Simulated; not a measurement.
# SnPtSm, PBE: a self-consistent calculation at fixed positions

Program: an electronic-structure code (development build), plane waves with its own PAW datasets. The cell is a known structure type with other elements put in, at an estimated volume. It was generated, and needn't be a real material.

## Input

Lengths are in Å, energies in eV and positions fractional. Keys for the starting density, mixing and convergence are left out.

```yaml
crystal:
  lattice:
    - [0.0, 3.40362211, 3.40362211]
    - [3.40362211, 0.0, 3.40362211]
    - [3.40362211, 3.40362211, 0.0]
  atoms:
    - { symbol: Sn, position: [0.0, 0.0, 0.0] }
    - { symbol: Pt, position: [0.25, 0.25, 0.25] }
    - { symbol: Sm, position: [0.5, 0.5, 0.5], spin: 5, spin_axis: [1.0, 0.0, 0.0] }
kpoints:
  mp_grid: { grid: [5, 5, 5], shift: [0.0, 0.0, 0.0] }
magnetization:
  noncollinear: true
  spin_orbit: false
  spin_spiral: { q: [0.34, 0.014, -0.394] }
scf:
  occupations: { method: fermi_dirac, width: 0.0258 }
hamiltonian:
  pseudopotentials: { kind: paw }
  xc: pbe
basis:
  ecutwfc: 420
```

## Result

- Free energy: -26794.1549 eV per cell, -8931.3850 eV per atom (its zero depends on the PAW datasets)
- Energy extrapolated to zero smearing: -26794.1427 eV per cell
- Valence electrons: 48
- k-points at the start of the run: 63
- Spin: spinor wavefunctions

Electrons near each atom are the smooth valence density's integral over a sphere (radii in Å: Sn 1.40, Pt 1.40, Sm 1.40). The spheres may overlap, only waves up to 11 Å⁻¹ are summed, and the values aren't ionic charges. The spin moments are the program's own, under a smooth weight round each atom that overlaps its neighbours', so an atom can show some of a neighbour's spin and they needn't add up to the total. Each is in the spiral's frame at its atom.

| Atom | Electrons | Spin moment (x, y, z), μB |
|---|---|---|
| Sn 1 | 12.22 | 0.01, 0.00, 0.00 |
| Pt 2 | 17.00 | -0.01, 0.00, 0.00 |
| Sm 3 | 13.77 | 5.19, 0.01, 0.00 |

Long-wave Fourier components of the smooth valence density, as the integral over the cell of the density times exp(-iG·r), in electrons:

| h k l | d, Å | Re | Im |
|---|---|---|---|
| 0 0 1 | 3.930 | -0.91 | -13.3 |
| 0 1 0 | 3.930 | -0.91 | -13.3 |
| 1 0 0 | 3.930 | -0.91 | -13.3 |
| 1 1 1 | 3.930 | -0.91 | 13.3 |
| 0 1 1 | 3.404 | 6.62 | 0.00 |
| 1 0 1 | 3.404 | 6.62 | 0.00 |
| 1 1 0 | 3.404 | 6.62 | 0.00 |
| 0 1 -1 | 2.407 | 21.8 | 0.00 |
| 1 0 -1 | 2.407 | 21.8 | 0.00 |
| 1 1 2 | 2.407 | 21.8 | 0.00 |
| 1 2 1 | 2.407 | 21.8 | 0.00 |
| 1 -1 0 | 2.407 | 21.8 | 0.00 |
| 2 1 1 | 2.407 | 21.8 | 0.00 |
| 0 1 2 | 2.053 | 0.00 | 6.57 |

This state isn't known to be the ground state. An open f shell has many self-consistent states, and a run often ends in a higher one.
